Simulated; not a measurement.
# O4Br2Cd2Bi2, a composed functional: a self-consistent calculation at fixed positions

Program: an electronic-structure code (development build), plane waves with its own PAW datasets. The cell is a known structure type with other elements put in, at an estimated volume. It was generated, and needn't be a real material.

## Input

Lengths are in Å, energies in eV and positions fractional. Keys for the starting density, mixing and convergence are left out.

```yaml
crystal:
  lattice:
    - [7.808274, 0.0, 0.0]
    - [0.0, 4.259985, 0.0]
    - [-1.246249, 0.0, 6.109652]
  atoms:
    - { symbol: O, position: [0.864, 0.25, 0.513] }
    - { symbol: O, position: [0.136, 0.75, 0.487] }
    - { symbol: O, position: [0.4, 0.25, 0.555] }
    - { symbol: O, position: [0.6, 0.75, 0.445] }
    - { symbol: Br, position: [0.8182, 0.75, 0.036] }
    - { symbol: Br, position: [0.1818, 0.25, 0.964] }
    - { symbol: Cd, position: [0.9092, 0.75, 0.6637] }
    - { symbol: Cd, position: [0.0908, 0.25, 0.3363] }
    - { symbol: Bi, position: [0.5954, 0.25, 0.3101] }
    - { symbol: Bi, position: [0.4046, 0.75, 0.6899] }
kpoints:
  mp_grid: { grid: [1, 3, 2], shift: [0, 0, 0] }
magnetization:
  spin_polarized: false
scf:
  occupations: { method: cold, width: 0.2115 }
hamiltonian:
  pseudopotentials: { kind: paw }
  xc:
    exchange: pbe
    correlation: pbe
    exx: { coeff: 0.419, omega: 0.319 }
basis:
  ecutwfc: 420
```

## Result

The hybrid ran on the mesh above. Its free energy and density were then corrected to a 3×4×3 mesh, by adding the change that a PBE run showed between the two meshes.

- Free energy: -49167.8231 eV per cell, -4916.7823 eV per atom (its zero depends on the PAW datasets)
- Valence electrons: 108
- k-points at the start of the run: 4
- Spin: not polarised

Electrons near each atom are the smooth valence density's integral over a sphere (radii in Å: O 0.95, Br 1.40, Cd 1.40, Bi 1.40). The spheres may overlap, only waves up to 11 Å⁻¹ are summed, and the values aren't ionic charges.

| Atom | Electrons |
|---|---|
| O 1 | 5.65 |
| O 2 | 5.65 |
| O 3 | 5.67 |
| O 4 | 5.67 |
| Br 5 | 6.15 |
| Br 6 | 6.15 |
| Cd 7 | 18.60 |
| Cd 8 | 18.60 |
| Bi 9 | 12.59 |
| Bi 10 | 12.59 |

Long-wave Fourier components of the smooth valence density, as the integral over the cell of the density times exp(-iG·r), in electrons:

| h k l | d, Å | Re | Im |
|---|---|---|---|
| 1 0 0 | 7.651 | 12.9 | 0.00 |
| 0 0 1 | 6.110 | -38.5 | 0.00 |
| 1 0 -1 | 5.321 | -2.35 | 0.00 |
| 1 0 1 | 4.367 | -3.44 | 0.00 |
| 2 0 0 | 3.825 | 16.1 | 0.00 |
| 1 1 0 | 3.722 | -11.3 | 0.00 |
| 1 -1 0 | 3.722 | 11.3 | 0.00 |
| 2 0 -1 | 3.580 | 26.6 | 0.00 |
| 0 1 1 | 3.494 | -36.1 | 0.00 |
| 0 1 -1 | 3.494 | 36.1 | 0.00 |
| 1 1 -1 | 3.325 | 5.26 | 0.00 |
| 1 -1 -1 | 3.325 | -5.26 | 0.00 |
| 1 0 -2 | 3.055 | -5.50 | 0.00 |
| 0 0 2 | 3.055 | -2.90 | 0.00 |

This state isn't known to be the ground state.
